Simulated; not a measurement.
# PbNdO3, LDA: a self-consistent calculation at fixed positions

Program: an electronic-structure code (development build), plane waves with its own PAW datasets. The cell is a known structure type with other elements put in, at an estimated volume. It was generated, and needn't be a real material.

## Input

Lengths are in Å, energies in eV and positions fractional. Keys for the starting density, mixing and convergence are left out.

```yaml
crystal:
  lattice:
    - [4.188564, 0.0, 0.0]
    - [0.0, 4.188564, 0.0]
    - [0.0, 0.0, 4.188564]
  atoms:
    - { symbol: Pb, position: [0.0, 0.0, 0.0] }
    - { symbol: Nd, position: [0.5, 0.5, 0.5] }
    - { symbol: O, position: [0.0, 0.5, 0.5] }
    - { symbol: O, position: [0.5, 0.0, 0.5] }
    - { symbol: O, position: [0.5, 0.5, 0.0] }
kpoints:
  mp_grid: { grid: [4, 4, 4], shift: [0.0, 0.0, 0.0] }
magnetization:
  spin_polarized: false
scf:
  occupations: { method: fermi_dirac }
  lower_state_search: "off"
hamiltonian:
  pseudopotentials: { kind: paw }
  xc: lda
basis:
  ecutwfc: 420
```

## Result

- Free energy: -20414.0115 eV per cell, -4082.8023 eV per atom (its zero depends on the PAW datasets)
- Energy extrapolated to zero smearing: -20413.8142 eV per cell
- Valence electrons: 46
- k-points at the start of the run: 10
- Spin: not polarised

Electrons near each atom are the smooth valence density's integral over a sphere (radii in Å: Pb 1.40, Nd 1.40, O 0.95). The spheres may overlap, only waves up to 11 Å⁻¹ are summed, and the values aren't ionic charges.

| Atom | Electrons |
|---|---|
| Pb 1 | 11.73 |
| Nd 2 | 12.37 |
| O 3 | 5.66 |
| O 4 | 5.66 |
| O 5 | 5.66 |

Long-wave Fourier components of the smooth valence density, as its integral over the cell times exp(-iG·r), in electrons:

| h k l | d, Å | Re | Im |
|---|---|---|---|
| 0 0 1 | 4.189 | -4.71 | 0.00 |
| 0 1 0 | 4.189 | -4.71 | 0.00 |
| 1 0 0 | 4.189 | -4.71 | 0.00 |
| 0 1 1 | 2.962 | 9.31 | 0.00 |
| 0 1 -1 | 2.962 | 9.31 | 0.00 |
| 1 0 1 | 2.962 | 9.31 | 0.00 |
| 1 0 -1 | 2.962 | 9.31 | 0.00 |
| 1 1 0 | 2.962 | 9.31 | 0.00 |
| 1 -1 0 | 2.962 | 9.31 | 0.00 |
| 1 1 1 | 2.418 | 12.4 | 0.00 |
| 1 1 -1 | 2.418 | 12.4 | 0.00 |
| 1 -1 1 | 2.418 | 12.4 | 0.00 |
| 1 -1 -1 | 2.418 | 12.4 | 0.00 |
| 0 0 2 | 2.094 | 17.7 | 0.00 |

This state isn't known to be the ground state.
